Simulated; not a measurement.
# Fe2V4O8, r2SCAN: a self-consistent calculation at fixed positions

Program: an electronic-structure code (development build), plane waves with its own PAW datasets. The cell matches entry 9012329 of the Crystallography Open Database, at 1.018 times its volume per atom.

## Input

Lengths are in Å, energies in eV and positions fractional. Keys for the starting density, mixing and convergence are left out.

```yaml
crystal:
  lattice:
    - [0.0, 4.25114462, 4.25114462]
    - [4.25114462, 0.0, 4.25114462]
    - [4.25114462, 4.25114462, 0.0]
  atoms:
    - { symbol: Fe, position: [0.0, 0.0, 0.0] }
    - { symbol: Fe, position: [0.25, 0.25, 0.25] }
    - { symbol: V, position: [0.625, 0.625, 0.625] }
    - { symbol: V, position: [0.125, 0.625, 0.625] }
    - { symbol: V, position: [0.625, 0.625, 0.125] }
    - { symbol: V, position: [0.625, 0.125, 0.625] }
    - { symbol: O, position: [0.386, 0.386, 0.386] }
    - { symbol: O, position: [0.408, 0.864, 0.864] }
    - { symbol: O, position: [0.386, 0.386, 0.842] }
    - { symbol: O, position: [0.864, 0.408, 0.864] }
    - { symbol: O, position: [0.842, 0.386, 0.386] }
    - { symbol: O, position: [0.864, 0.864, 0.864] }
    - { symbol: O, position: [0.386, 0.842, 0.386] }
    - { symbol: O, position: [0.864, 0.864, 0.408] }
kpoints:
  mp_grid: { grid: [4, 4, 4], shift: [0.0, 0.0, 0.0] }
magnetization:
  spin_polarized: false
scf:
  occupations: { method: gaussian, width: 0.1704 }
  lower_state_search: "off"
hamiltonian:
  pseudopotentials: { kind: paw }
  xc: r2scan
basis:
  ecutwfc: 500
```

## Result

- Free energy: -25191.8891 eV per cell, -1799.4207 eV per atom (its zero depends on the PAW datasets)
- Energy extrapolated to zero smearing: -25191.7391 eV per cell
- Valence electrons: 132
- k-points at the start of the run: 8
- Spin: not polarised

Electrons near each atom are the smooth valence density's integral over a sphere (radii in Å: Fe 1.40, V 1.40, O 0.95). The spheres may overlap, only waves up to 11 Å⁻¹ are summed, and the values aren't ionic charges.

| Atom | Electrons |
|---|---|
| Fe 1 | 15.70 |
| Fe 2 | 15.70 |
| V 3 | 12.69 |
| V 4 | 12.69 |
| V 5 | 12.69 |
| V 6 | 12.69 |
| O 7 | 5.74 |
| O 8 | 5.74 |
| O 9 | 5.74 |
| O 10 | 5.74 |
| O 11 | 5.74 |
| O 12 | 5.74 |
| O 13 | 5.74 |
| O 14 | 5.74 |

Long-wave Fourier components of the smooth valence density, as its integral over the cell times exp(-iG·r), in electrons:

| h k l | d, Å | Re | Im |
|---|---|---|---|
| 0 0 1 | 4.909 | -4.38 | 4.38 |
| 0 1 0 | 4.909 | -4.38 | 4.38 |
| 1 0 0 | 4.909 | -4.38 | 4.38 |
| 1 1 1 | 4.909 | -4.38 | -4.38 |
| 0 1 -1 | 3.006 | 23.5 | 0.00 |
| 1 0 -1 | 3.006 | 23.5 | 0.00 |
| 1 1 2 | 3.006 | 23.5 | 0.00 |
| 1 -1 0 | 3.006 | 23.5 | 0.00 |
| 1 2 1 | 3.006 | 23.5 | 0.00 |
| 2 1 1 | 3.006 | 23.5 | 0.00 |
| 0 1 2 | 2.563 | 19.9 | 19.9 |
| 0 2 1 | 2.563 | 19.9 | 19.9 |
| 1 0 2 | 2.563 | 19.9 | 19.9 |
| 1 1 -1 | 2.563 | 19.9 | -19.9 |

This state isn't known to be the ground state.
